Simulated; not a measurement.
# LaBi, a composed functional: a self-consistent calculation at fixed positions

Program: an electronic-structure code (development build), plane waves with its own PAW datasets. The cell is a known structure type with other elements put in, at an estimated volume. It was generated, and needn't be a real material.

## Input

Lengths are in Å, energies in eV and positions fractional. Keys for the starting density, mixing and convergence are left out.

```yaml
crystal:
  lattice:
    - [0.0, 3.183224, 3.183224]
    - [3.183224, 0.0, 3.183224]
    - [3.183224, 3.183224, 0.0]
  atoms:
    - { symbol: La, position: [0.0, 0.0, 0.0] }
    - { symbol: Bi, position: [0.5, 0.5, 0.5] }
kpoints:
  mp_grid: { grid: [5, 5, 5], shift: [0.0, 0.0, 0.0] }
magnetization:
  spin_polarized: false
scf:
  occupations: { method: fermi_dirac }
  lower_state_search: "off"
hamiltonian:
  pseudopotentials: { kind: paw }
  xc: { exchange: r2scan, correlation: pbesol }
basis:
  ecutwfc: 500
```

## Result

- Free energy: -18703.1715 eV per cell, -9351.5858 eV per atom (its zero depends on the PAW datasets)
- Energy extrapolated to zero smearing: -18703.1649 eV per cell
- Valence electrons: 26
- k-points at the start of the run: 10
- Spin: not polarised

Electrons near each atom are the smooth valence density's integral over a sphere (radii in Å: La 1.40, Bi 1.40). The spheres may overlap, only waves up to 11 Å⁻¹ are summed, and the values aren't ionic charges.

| Atom | Electrons |
|---|---|
| La 1 | 8.22 |
| Bi 2 | 13.19 |

Long-wave Fourier components of the smooth valence density, as its integral over the cell times exp(-iG·r), in electrons:

| h k l | d, Å | Re | Im |
|---|---|---|---|
| 0 0 1 | 3.676 | -4.36 | 0.00 |
| 0 1 0 | 3.676 | -4.36 | 0.00 |
| 1 0 0 | 3.676 | -4.36 | 0.00 |
| 1 1 1 | 3.676 | -4.36 | 0.00 |
| 0 1 1 | 3.183 | 12.8 | 0.00 |
| 1 0 1 | 3.183 | 12.8 | 0.00 |
| 1 1 0 | 3.183 | 12.8 | 0.00 |
| 0 1 -1 | 2.251 | 7.40 | 0.00 |
| 1 0 -1 | 2.251 | 7.40 | 0.00 |
| 1 1 2 | 2.251 | 7.40 | 0.00 |
| 1 2 1 | 2.251 | 7.40 | 0.00 |
| 1 -1 0 | 2.251 | 7.40 | 0.00 |
| 2 1 1 | 2.251 | 7.40 | 0.00 |
| 0 1 2 | 1.920 | -2.70 | 0.00 |

This state isn't known to be the ground state.
